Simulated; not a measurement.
# NbPd3, a composed functional: a self-consistent calculation at fixed positions

Program: an electronic-structure code (development build), plane waves with its own PAW datasets. The cell is strained, with displaced atoms. It was generated, and needn't be a real material.

## Input

Lengths are in Å, energies in eV and positions fractional. Keys for the starting density, mixing and convergence are left out.

```yaml
crystal:
  lattice:
    - [-0.002771, 3.906932, -0.008324]
    - [3.914074, -0.002771, 0.003114]
    - [1.952449, 1.960641, -4.021235]
  atoms:
    - { symbol: Nb, position: [0.002581, 0.035427, 0.966385] }
    - { symbol: Pd, position: [0.713536, 0.251523, 0.503294] }
    - { symbol: Pd, position: [0.251291, 0.752246, 0.4911] }
    - { symbol: Pd, position: [0.518257, 0.53007, 0.983277] }
kpoints:
  mp_grid: { grid: [3, 3, 3], shift: [0, 0, 0] }
magnetization:
  spin_polarized: false
scf:
  occupations: { method: fermi_dirac, width: 0.0538 }
hamiltonian:
  pseudopotentials: { kind: paw }
  xc:
    exchange: pbe
    correlation: pbe
    exx: { coeff: 0.272, omega: 0.194 }
basis:
  ecutwfc: 420
```

## Result

The hybrid ran on the mesh above. Its free energy and density were then corrected to a 5×5×5 mesh, by adding the change that a PBE run showed between the two meshes.

- Free energy: -25482.7786 eV per cell, -6370.6947 eV per atom (its zero depends on the PAW datasets)
- Valence electrons: 67
- k-points at the start of the run: 14
- Spin: not polarised

Electrons near each atom are the smooth valence density's integral over a sphere (radii in Å: Nb 1.40, Pd 1.40). The spheres may overlap, only waves up to 11 Å⁻¹ are summed, and the values aren't ionic charges.

| Atom | Electrons |
|---|---|
| Nb 1 | 11.16 |
| Pd 2 | 17.55 |
| Pd 3 | 17.54 |
| Pd 4 | 17.56 |

Long-wave Fourier components of the smooth valence density, as its integral over the cell times exp(-iG·r), in electrons:

| h k l | d, Å | Re | Im |
|---|---|---|---|
| 0 0 1 | 4.019 | -5.60 | 2.82 |
| 0 1 0 | 3.521 | -5.17 | 0.73 |
| 1 0 1 | 3.520 | -3.34 | 1.93 |
| 0 1 1 | 3.517 | -4.27 | 1.02 |
| 1 0 0 | 3.508 | -8.24 | 1.04 |
| 1 -1 0 | 2.767 | -4.71 | -0.60 |
| 1 1 1 | 2.763 | -4.83 | -4.84 |
| 1 -1 1 | 2.284 | 30.4 | 5.89 |
| 1 1 2 | 2.279 | 30.8 | 2.36 |
| 1 1 0 | 2.275 | 30.2 | -1.98 |
| 1 -1 -1 | 2.275 | 30.6 | 1.53 |
| 1 0 2 | 2.214 | -5.19 | 0.86 |
| 0 1 -1 | 2.212 | -4.90 | 0.64 |
| 0 1 2 | 2.209 | -5.51 | 0.68 |

This state isn't known to be the ground state.
